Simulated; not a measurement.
# Ag4Y2In2, r2SCAN: a self-consistent calculation at fixed positions

Program: an electronic-structure code (development build), plane waves with its own PAW datasets. The cell is strained, with displaced atoms. It was generated, and needn't be a real material.

## Input

Lengths are in Å, energies in eV and positions fractional. Keys for the starting density, mixing and convergence are left out.

```yaml
crystal:
  lattice:
    - [-3.515722, 6.905587, 3.38211]
    - [3.441081, -0.067334, 3.442137]
    - [3.395344, 3.403403, -0.021596]
  atoms:
    - { symbol: Ag, position: [0.143803, 0.371722, 0.307159] }
    - { symbol: Ag, position: [0.641994, 0.903785, 0.243042] }
    - { symbol: Ag, position: [0.378401, 0.116751, 0.764188] }
    - { symbol: Ag, position: [0.880308, 0.669895, 0.715802] }
    - { symbol: "Y", position: [0.261109, 0.722319, 0.4878] }
    - { symbol: "Y", position: [0.746908, 0.275763, 0.480155] }
    - { symbol: In, position: [0.989823, 0.991959, 0.055287] }
    - { symbol: In, position: [0.496223, 0.478233, 0.053903] }
kpoints:
  mp_grid: { grid: [3, 4, 5], shift: [0.5, 0.5, 0.5] }
magnetization:
  spin_polarized: false
scf:
  occupations: { method: fermi_dirac }
  lower_state_search: "off"
hamiltonian:
  pseudopotentials: { kind: paw }
  xc: r2scan
basis:
  ecutwfc: 500
```

## Result

- Free energy: -49361.2434 eV per cell, -6170.1554 eV per atom (its zero depends on the PAW datasets)
- Energy extrapolated to zero smearing: -49361.2054 eV per cell
- Valence electrons: 124
- k-points at the start of the run: 30
- Spin: not polarised

Electrons near each atom are the smooth valence density's integral over a sphere (radii in Å: Ag 1.40, Y 1.40, In 1.40). The spheres may overlap, only waves up to 11 Å⁻¹ are summed, and the values aren't ionic charges.

| Atom | Electrons |
|---|---|
| Ag 1 | 18.22 |
| Ag 2 | 18.23 |
| Ag 3 | 18.22 |
| Ag 4 | 18.22 |
| Y 5 | 8.96 |
| Y 6 | 8.91 |
| In 7 | 11.56 |
| In 8 | 11.57 |

Long-wave Fourier components of the smooth valence density, as the integral over the cell of the density times exp(-iG·r), in electrons:

| h k l | d, Å | Re | Im |
|---|---|---|---|
| 1 0 0 | 7.961 | -0.90 | 0.22 |
| 0 1 0 | 4.175 | 3.61 | -0.02 |
| 1 0 1 | 4.141 | -5.02 | 2.57 |
| 0 1 1 | 4.115 | 4.11 | 1.26 |
| 1 -1 0 | 4.027 | 8.76 | -0.20 |
| 2 0 0 | 3.981 | -0.10 | 3.03 |
| 0 0 1 | 3.956 | -2.48 | -7.08 |
| 1 1 1 | 3.923 | 12.4 | -6.78 |
| 2 0 1 | 3.444 | -24.2 | 6.24 |
| 1 1 0 | 3.438 | -25.3 | 11.3 |
| 1 -1 -1 | 3.436 | -27.1 | -0.85 |
| 2 -1 0 | 3.202 | 7.34 | 1.86 |
| 1 0 -1 | 3.146 | -6.84 | 1.12 |
| 2 1 1 | 3.124 | -0.23 | -3.36 |

This state isn't known to be the ground state.
